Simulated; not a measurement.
# Pd2H2Ge2Co2, r2SCAN: a self-consistent calculation at fixed positions

Program: an electronic-structure code (development build), plane waves with its own PAW datasets. The cell is a known structure type with other elements put in, at an estimated volume. It was generated, and needn't be a real material.

## Input

Lengths are in Å, energies in eV and positions fractional. Keys for the starting density, mixing and convergence are left out.

```yaml
crystal:
  lattice:
    - [3.638852, 0.0, 0.0]
    - [0.0, 3.638852, 0.0]
    - [0.0, 0.0, 6.966961]
  atoms:
    - { symbol: Pd, position: [0.25, 0.25, 0.6709] }
    - { symbol: Pd, position: [0.75, 0.75, 0.3291] }
    - { symbol: H, position: [0.25, 0.75, 0.5] }
    - { symbol: H, position: [0.75, 0.25, 0.5] }
    - { symbol: Ge, position: [0.25, 0.25, 0.1643] }
    - { symbol: Ge, position: [0.75, 0.75, 0.8357] }
    - { symbol: Co, position: [0.75, 0.25, 0.0] }
    - { symbol: Co, position: [0.25, 0.75, 0.0] }
kpoints:
  mp_grid: { grid: [5, 5, 3], shift: [0.0, 0.0, 0.5] }
magnetization:
  spin_polarized: false
scf:
  occupations: { method: methfessel_paxton, width: 0.1436 }
  lower_state_search: "off"
hamiltonian:
  pseudopotentials: { kind: paw }
  xc: r2scan
basis:
  ecutwfc: 500
```

## Result

- Free energy: -32869.8123 eV per cell, -4108.7265 eV per atom (its zero depends on the PAW datasets)
- Energy extrapolated to zero smearing: -32869.8107 eV per cell
- Valence electrons: 100
- k-points at the start of the run: 12
- Spin: not polarised

Electrons near each atom are the smooth valence density's integral over a sphere (radii in Å: Pd 1.40, H 0.66, Ge 1.40, Co 1.39). The spheres may overlap, only waves up to 11 Å⁻¹ are summed, and the values aren't ionic charges.

| Atom | Electrons |
|---|---|
| Pd 1 | 17.09 |
| Pd 2 | 17.09 |
| H 3 | 0.54 |
| H 4 | 0.54 |
| Ge 5 | 13.85 |
| Ge 6 | 13.85 |
| Co 7 | 17.82 |
| Co 8 | 17.82 |

Long-wave Fourier components of the smooth valence density, as its integral over the cell times exp(-iG·r), in electrons:

| h k l | d, Å | Re | Im |
|---|---|---|---|
| 0 0 1 | 6.967 | 27.7 | 0.00 |
| 0 0 2 | 3.483 | 4.66 | 0.00 |
| 0 1 1 | 3.225 | 4.44 | 0.00 |
| 0 1 -1 | 3.225 | -4.44 | 0.00 |
| 1 0 1 | 3.225 | 4.44 | 0.00 |
| 1 0 -1 | 3.225 | -4.44 | 0.00 |
| 1 1 0 | 2.573 | -13.5 | 0.00 |
| 1 -1 0 | 2.573 | 13.5 | 0.00 |
| 0 1 2 | 2.516 | -32.0 | 0.00 |
| 0 1 -2 | 2.516 | 32.0 | 0.00 |
| 1 0 2 | 2.516 | -32.0 | 0.00 |
| 1 0 -2 | 2.516 | 32.0 | 0.00 |
| 1 1 1 | 2.414 | 21.6 | 0.00 |
| 1 1 -1 | 2.414 | 21.6 | 0.00 |

This state isn't known to be the ground state.
